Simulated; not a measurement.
# Cs2C2Cd6, a composed functional: a self-consistent calculation at fixed positions

Program: an electronic-structure code (development build), plane waves with its own PAW datasets. The cell is a known structure type with other elements put in, at an estimated volume. It was generated, and needn't be a real material.

## Input

Lengths are in Å, energies in eV and positions fractional. Keys for the starting density, mixing and convergence are left out.

```yaml
crystal:
  lattice:
    - [3.523871, 6.103523, 0.0]
    - [-3.523871, 6.103523, 0.0]
    - [0.0, 0.0, 6.045362]
  atoms:
    - { symbol: Cs, position: [0.3333, 0.3334, 0.75] }
    - { symbol: Cs, position: [0.6666, 0.6667, 0.25] }
    - { symbol: C, position: [0.0, 0.0, 0.0014] }
    - { symbol: C, position: [0.0, 0.0, 0.5014] }
    - { symbol: Cd, position: [0.1572, 0.6856, 0.2772] }
    - { symbol: Cd, position: [0.3144, 0.8428, 0.7772] }
    - { symbol: Cd, position: [0.1572, 0.1572, 0.2772] }
    - { symbol: Cd, position: [0.8428, 0.3144, 0.7772] }
    - { symbol: Cd, position: [0.6856, 0.1572, 0.2772] }
    - { symbol: Cd, position: [0.8428, 0.8428, 0.7772] }
kpoints:
  mp_grid: { grid: [3, 3, 3], shift: [0.0, 0.0, 0.5] }
magnetization:
  spin_polarized: false
scf:
  occupations: { method: fermi_dirac }
  lower_state_search: "off"
hamiltonian:
  pseudopotentials: { kind: paw }
  xc:
    exchange: { pbe: { weight: 1.0, kappa: 0.914, mu: 0.1483 } }
    correlation: lda
basis:
  ecutwfc: 420
```

## Result

- Free energy: -61336.1783 eV per cell, -6133.6178 eV per atom (its zero depends on the PAW datasets)
- Energy extrapolated to zero smearing: -61336.0843 eV per cell
- Valence electrons: 146
- k-points at the start of the run: 10
- Spin: not polarised

Electrons near each atom are the smooth valence density's integral over a sphere (radii in Å: Cs 1.40, C 1.06, Cd 1.40). The spheres may overlap, only waves up to 11 Å⁻¹ are summed, and the values aren't ionic charges.

| Atom | Electrons |
|---|---|
| Cs 1 | 6.75 |
| Cs 2 | 6.75 |
| C 3 | 3.42 |
| C 4 | 3.42 |
| Cd 5 | 18.74 |
| Cd 6 | 18.74 |
| Cd 7 | 18.74 |
| Cd 8 | 18.74 |
| Cd 9 | 18.74 |
| Cd 10 | 18.74 |

Long-wave Fourier components of the smooth valence density, as its integral over the cell times exp(-iG·r), in electrons:

| h k l | d, Å | Re | Im |
|---|---|---|---|
| 0 1 0 | 6.104 | 25.8 | 0.00 |
| 1 0 0 | 6.104 | 25.8 | 0.00 |
| 1 1 0 | 6.104 | 25.8 | 0.00 |
| 0 1 1 | 4.295 | -15.4 | 4.14 |
| 0 1 -1 | 4.295 | 15.4 | 4.15 |
| 1 0 1 | 4.295 | -15.4 | 4.15 |
| 1 0 -1 | 4.295 | 15.4 | 4.14 |
| 1 1 1 | 4.295 | 15.4 | -4.15 |
| 1 1 -1 | 4.295 | -15.4 | -4.15 |
| 1 -1 0 | 3.524 | -15.2 | 0.00 |
| 1 2 0 | 3.524 | -15.2 | 0.00 |
| 2 1 0 | 3.524 | -15.2 | 0.00 |
| 0 2 0 | 3.052 | -38.7 | 0.00 |
| 2 0 0 | 3.052 | -38.7 | 0.00 |

This state isn't known to be the ground state.
